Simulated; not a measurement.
# SmNi5, PBE: a self-consistent calculation at fixed positions

Program: an electronic-structure code (development build), plane waves with its own PAW datasets. The cell is a known structure type with other elements put in, at an estimated volume. It was generated, and needn't be a real material.

## Input

Lengths are in Å, energies in eV and positions fractional. Keys for the starting density, mixing and convergence are left out.

```yaml
crystal:
  lattice:
    - [4.91429954, 0.0, 0.0]
    - [-2.45714977, 4.2559101, 0.0]
    - [0.0, 0.0, 3.96947028]
  atoms:
    - { symbol: Sm, position: [0.0, 0.0, 0.0], spin: 5, spin_axis: [0.0, 0.0, 1.0] }
    - { symbol: Ni, position: [0.3333, 0.6667, 0.0], spin: -2, spin_axis: [0.0, 0.0, 1.0] }
    - { symbol: Ni, position: [0.6666, 0.3333, 0.0], spin: 2, spin_axis: [0.0, 0.0, 1.0] }
    - { symbol: Ni, position: [0.5, 0.0, 0.5], spin: -2, spin_axis: [0.0, 0.0, 1.0] }
    - { symbol: Ni, position: [0.5, 0.5, 0.5], spin: 2, spin_axis: [0.0, 0.0, 1.0] }
    - { symbol: Ni, position: [0.0, 0.5, 0.5], spin: -2, spin_axis: [0.0, 0.0, 1.0] }
kpoints:
  mp_grid: { grid: [4, 4, 5], shift: [0.0, 0.0, 0.5] }
magnetization:
  noncollinear: true
  spin_orbit: false
scf:
  occupations: { method: fermi_dirac }
hamiltonian:
  pseudopotentials: { kind: paw }
  xc: pbe
basis:
  ecutwfc: 420
```

## Result

- Free energy: -37444.5412 eV per cell, -6240.7569 eV per atom (its zero depends on the PAW datasets)
- Energy extrapolated to zero smearing: -37444.3337 eV per cell
- Valence electrons: 106
- k-points at the start of the run: 30
- Spin: spinor wavefunctions
- Total spin moment of the cell: about (0.0, 0.0, 3.5) μB

Electrons near each atom are the smooth valence density's integral over a sphere (radii in Å: Sm 1.40, Ni 1.38). The spheres may overlap, only waves up to 11 Å⁻¹ are summed, and the values aren't ionic charges. The spin moments are the program's own, under a smooth weight round each atom that overlaps its neighbours', so an atom can show some of a neighbour's spin and they needn't add up to the total.

| Atom | Electrons | Spin moment (x, y, z), μB |
|---|---|---|
| Sm 1 | 13.80 | 0.00, 0.00, 5.13 |
| Ni 2 | 17.89 | 0.00, 0.00, -0.42 |
| Ni 3 | 17.89 | 0.00, 0.00, -0.42 |
| Ni 4 | 17.89 | 0.00, 0.00, -0.45 |
| Ni 5 | 17.89 | 0.00, 0.00, -0.45 |
| Ni 6 | 17.89 | 0.00, 0.00, -0.46 |

Long-wave Fourier components of the smooth valence density, as its integral over the cell times exp(-iG·r), in electrons:

| h k l | d, Å | Re | Im |
|---|---|---|---|
| 0 1 0 | 4.256 | -19.6 | 0.00 |
| 1 0 0 | 4.256 | -19.6 | 0.00 |
| 1 -1 0 | 4.256 | -19.6 | 0.00 |
| 0 0 1 | 3.970 | -4.22 | 0.00 |
| 0 1 1 | 2.903 | 8.43 | 0.00 |
| 0 1 -1 | 2.903 | 8.43 | 0.00 |
| 1 0 1 | 2.903 | 8.42 | 0.00 |
| 1 0 -1 | 2.903 | 8.42 | 0.00 |
| 1 -1 1 | 2.903 | 8.42 | 0.00 |
| 1 -1 -1 | 2.903 | 8.42 | 0.00 |
| 1 1 0 | 2.457 | 19.0 | 0.01 |
| 1 -2 0 | 2.457 | 19.0 | 0.01 |
| 2 -1 0 | 2.457 | 19.0 | 0.02 |
| 0 2 0 | 2.128 | 27.6 | 0.00 |

This state isn't known to be the ground state. An open f shell has many self-consistent states, and a run often ends in a higher one.
